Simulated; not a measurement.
# TeCu2Na2Ga6, LDA +U: a self-consistent calculation at fixed positions

Program: an electronic-structure code (development build), plane waves with its own PAW datasets. The cell is a known structure type with other elements put in, then strained and with its atoms displaced. It was generated, and needn't be a real material.

## Input

Lengths are in Å, energies in eV and positions fractional. Keys for the starting density, mixing and convergence are left out.

```yaml
crystal:
  lattice:
    - [3.354577, 4.966486, -0.067697]
    - [3.32553, -4.947381, 0.134492]
    - [2.735086, 0.13469, -6.060993]
  atoms:
    - { symbol: Te, position: [0.986558, 0.989093, 0.000456] }
    - { symbol: Cu, position: [0.664576, 0.333579, 0.003242] }
    - { symbol: Cu, position: [0.331324, 0.680288, 0.003367] }
    - { symbol: Na, position: [0.176259, 0.799822, 0.504222] }
    - { symbol: Na, position: [0.814076, 0.179839, 0.513742] }
    - { symbol: Ga, position: [0.36722, 0.0435, 0.785123] }
    - { symbol: Ga, position: [0.959849, 0.652091, 0.216796] }
    - { symbol: Ga, position: [0.63761, 0.970092, 0.214062] }
    - { symbol: Ga, position: [0.047605, 0.373363, 0.778637] }
    - { symbol: Ga, position: [0.752721, 0.760869, 0.840927] }
    - { symbol: Ga, position: [0.24925, 0.247474, 0.157313] }
kpoints:
  mp_grid: { grid: [4, 4, 3], shift: [0.0, 0.0, 0.5] }
magnetization:
  spin_polarized: false
scf:
  occupations: { method: fermi_dirac }
hamiltonian:
  pseudopotentials: { kind: paw }
  xc: lda
  hubbard: { projectors: atomic, sites: [{ species: Cu, l: d, u_eff: 4.68 }] }
basis:
  ecutwfc: 420
```

## Result

- Free energy: -45101.6617 eV per cell, -4100.1511 eV per atom (its zero depends on the PAW datasets)
- Energy extrapolated to zero smearing: -45101.6102 eV per cell
- Valence electrons: 150
- k-points at the start of the run: 26
- Spin: not polarised

Electrons near each atom are the smooth valence density's integral over a sphere (radii in Å: Te 1.40, Cu 1.40, Na 1.40, Ga 1.40). The spheres may overlap, only waves up to 11 Å⁻¹ are summed, and the values aren't ionic charges.

| Atom | Electrons |
|---|---|
| Te 1 | 15.41 |
| Cu 2 | 18.93 |
| Cu 3 | 18.93 |
| Na 4 | 8.56 |
| Na 5 | 8.55 |
| Ga 6 | 12.46 |
| Ga 7 | 12.56 |
| Ga 8 | 12.56 |
| Ga 9 | 12.33 |
| Ga 10 | 12.54 |
| Ga 11 | 12.35 |

Eigenvalues of the Hubbard occupation matrices (for one spin):

- Cu 2 3d: 0.97 0.99 0.99 0.99 0.99
- Cu 3 3d: 0.97 0.99 0.99 0.99 0.99

Long-wave Fourier components of the smooth valence density, as its integral over the cell times exp(-iG·r), in electrons:

| h k l | d, Å | Re | Im |
|---|---|---|---|
| 0 0 1 | 6.084 | 55.2 | 0.29 |
| 0 1 0 | 5.231 | 11.3 | 2.17 |
| 1 0 0 | 5.178 | 9.27 | 0.80 |
| 1 -1 0 | 4.954 | -13.6 | -0.83 |
| 1 0 1 | 4.919 | -6.77 | 1.10 |
| 0 1 1 | 4.805 | -2.82 | 0.87 |
| 1 -1 1 | 3.921 | 9.99 | -2.01 |
| 1 -1 -1 | 3.766 | 12.8 | -0.52 |
| 0 1 -1 | 3.454 | -9.72 | 1.51 |
| 1 0 -1 | 3.384 | -12.6 | 0.10 |
| 1 1 1 | 3.320 | 30.4 | -1.35 |
| 1 0 2 | 3.172 | -13.5 | 0.33 |
| 0 1 2 | 3.099 | -15.2 | 1.53 |
| 1 1 0 | 3.058 | 3.79 | 4.85 |

This state isn't known to be the ground state.
